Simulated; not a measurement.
# Pd4Sn4, PBE: a self-consistent calculation at fixed positions

Program: an electronic-structure code (development build), plane waves with its own PAW datasets. The cell is a known structure type with other elements put in, then strained and with its atoms displaced. It was generated, and needn't be a real material.

## Input

Lengths are in Å, energies in eV and positions fractional. Keys for the starting density, mixing and convergence are left out.

```yaml
crystal:
  lattice:
    - [5.953252, 0.115186, 0.047715]
    - [0.074461, 3.934002, -0.022515]
    - [0.05076, -0.037053, 6.319308]
  atoms:
    - { symbol: Pd, position: [0.990299, 0.263102, 0.187201] }
    - { symbol: Pd, position: [0.463442, 0.75025, 0.691846] }
    - { symbol: Pd, position: [0.5049, 0.230557, 0.296975] }
    - { symbol: Pd, position: [0.993802, 0.748235, 0.821648] }
    - { symbol: Sn, position: [0.18107, 0.246092, 0.598517] }
    - { symbol: Sn, position: [0.315771, 0.764328, 0.080703] }
    - { symbol: Sn, position: [0.720827, 0.298723, 0.900758] }
    - { symbol: Sn, position: [0.823764, 0.744194, 0.410675] }
kpoints:
  mp_grid: { grid: [3, 5, 3], shift: [0.0, 0.0, 0.0] }
magnetization:
  spin_polarized: false
scf:
  occupations: { method: methfessel_paxton, width: 0.0322 }
  lower_state_search: "off"
hamiltonian:
  pseudopotentials: { kind: paw }
  xc: pbe
basis:
  ecutwfc: 420
```

## Result

- Free energy: -51991.0719 eV per cell, -6498.8840 eV per atom (its zero depends on the PAW datasets)
- Energy extrapolated to zero smearing: -51991.0718 eV per cell
- Valence electrons: 128
- k-points at the start of the run: 23
- Spin: not polarised

Electrons near each atom are the smooth valence density's integral over a sphere (radii in Å: Pd 1.40, Sn 1.40). The spheres may overlap, only waves up to 11 Å⁻¹ are summed, and the values aren't ionic charges.

| Atom | Electrons |
|---|---|
| Pd 1 | 17.57 |
| Pd 2 | 17.46 |
| Pd 3 | 17.41 |
| Pd 4 | 17.63 |
| Sn 5 | 12.43 |
| Sn 6 | 12.44 |
| Sn 7 | 12.50 |
| Sn 8 | 12.38 |

Long-wave Fourier components of the smooth valence density, as its integral over the cell times exp(-iG·r), in electrons:

| h k l | d, Å | Re | Im |
|---|---|---|---|
| 0 0 1 | 6.318 | 3.08 | 1.01 |
| 1 0 0 | 5.949 | 3.71 | -0.91 |
| 1 0 1 | 4.367 | 12.0 | 2.78 |
| 1 0 -1 | 4.296 | 4.68 | 0.09 |
| 0 1 0 | 3.932 | -1.80 | 0.56 |
| 0 1 -1 | 3.356 | 25.4 | 2.67 |
| 1 1 0 | 3.340 | 1.33 | -5.34 |
| 0 1 1 | 3.320 | -29.8 | -1.92 |
| 1 -1 0 | 3.224 | -6.47 | -2.33 |
| 0 0 2 | 3.159 | -21.6 | 0.02 |
| 2 0 0 | 2.975 | 21.9 | 10.2 |
| 1 1 -1 | 2.954 | 20.7 | -6.96 |
| 1 1 1 | 2.951 | 26.6 | 1.26 |
| 1 -1 1 | 2.894 | -23.9 | -0.36 |

This state isn't known to be the ground state.
